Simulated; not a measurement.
# SnPd2Sc, r2SCAN: a self-consistent calculation at fixed positions

Program: an electronic-structure code (development build), plane waves with its own PAW datasets. The cell is strained, with displaced atoms. It was generated, and needn't be a real material.

## Input

Lengths are in Å, energies in eV and positions fractional. Keys for the starting density, mixing and convergence are left out.

```yaml
crystal:
  lattice:
    - [0.004802, 3.35208, 3.339932]
    - [3.352082, -0.006652, 3.351386]
    - [3.34374, 3.355192, 0.00169]
  atoms:
    - { symbol: Sn, position: [0.448823, 0.507277, 0.482759] }
    - { symbol: Pd, position: [0.192789, 0.179121, 0.263164] }
    - { symbol: Pd, position: [0.816307, 0.747278, 0.684349] }
    - { symbol: Sc, position: [0.960072, 0.099742, 0.881425] }
kpoints:
  mp_grid: { grid: [5, 5, 5], shift: [0.0, 0.0, 0.0] }
magnetization:
  spin_polarized: false
scf:
  occupations: { method: fermi_dirac }
  lower_state_search: "off"
hamiltonian:
  pseudopotentials: { kind: paw }
  xc: r2scan
basis:
  ecutwfc: 500
```

## Result

- Free energy: -22153.0405 eV per cell, -5538.2601 eV per atom (its zero depends on the PAW datasets)
- Energy extrapolated to zero smearing: -22153.0142 eV per cell
- Valence electrons: 61
- k-points at the start of the run: 63
- Spin: not polarised

Electrons near each atom are the smooth valence density's integral over a sphere (radii in Å: Sn 1.40, Pd 1.40, Sc 1.40). The spheres may overlap, only waves up to 11 Å⁻¹ are summed, and the values aren't ionic charges.

| Atom | Electrons |
|---|---|
| Sn 1 | 12.42 |
| Pd 2 | 17.46 |
| Pd 3 | 17.49 |
| Sc 4 | 9.66 |

Long-wave Fourier components of the smooth valence density, as the integral over the cell of the density times exp(-iG·r), in electrons:

| h k l | d, Å | Re | Im |
|---|---|---|---|
| 0 1 0 | 3.877 | 1.97 | -2.69 |
| 1 1 1 | 3.867 | -11.0 | -4.40 |
| 0 0 1 | 3.865 | -10.9 | 2.98 |
| 1 0 0 | 3.860 | 8.44 | -1.51 |
| 1 0 1 | 3.357 | -13.1 | 6.16 |
| 0 1 1 | 3.345 | -7.64 | -8.44 |
| 1 1 0 | 3.345 | -5.47 | -4.32 |
| 0 1 -1 | 2.373 | 23.9 | -4.70 |
| 1 -1 0 | 2.371 | 26.8 | 1.42 |
| 1 2 1 | 2.370 | 23.7 | 9.69 |
| 1 1 2 | 2.368 | 23.7 | 16.8 |
| 2 1 1 | 2.366 | 21.8 | 11.5 |
| 1 0 -1 | 2.361 | 25.2 | -3.87 |
| 1 -1 1 | 2.026 | -5.97 | 1.87 |

This state isn't known to be the ground state.
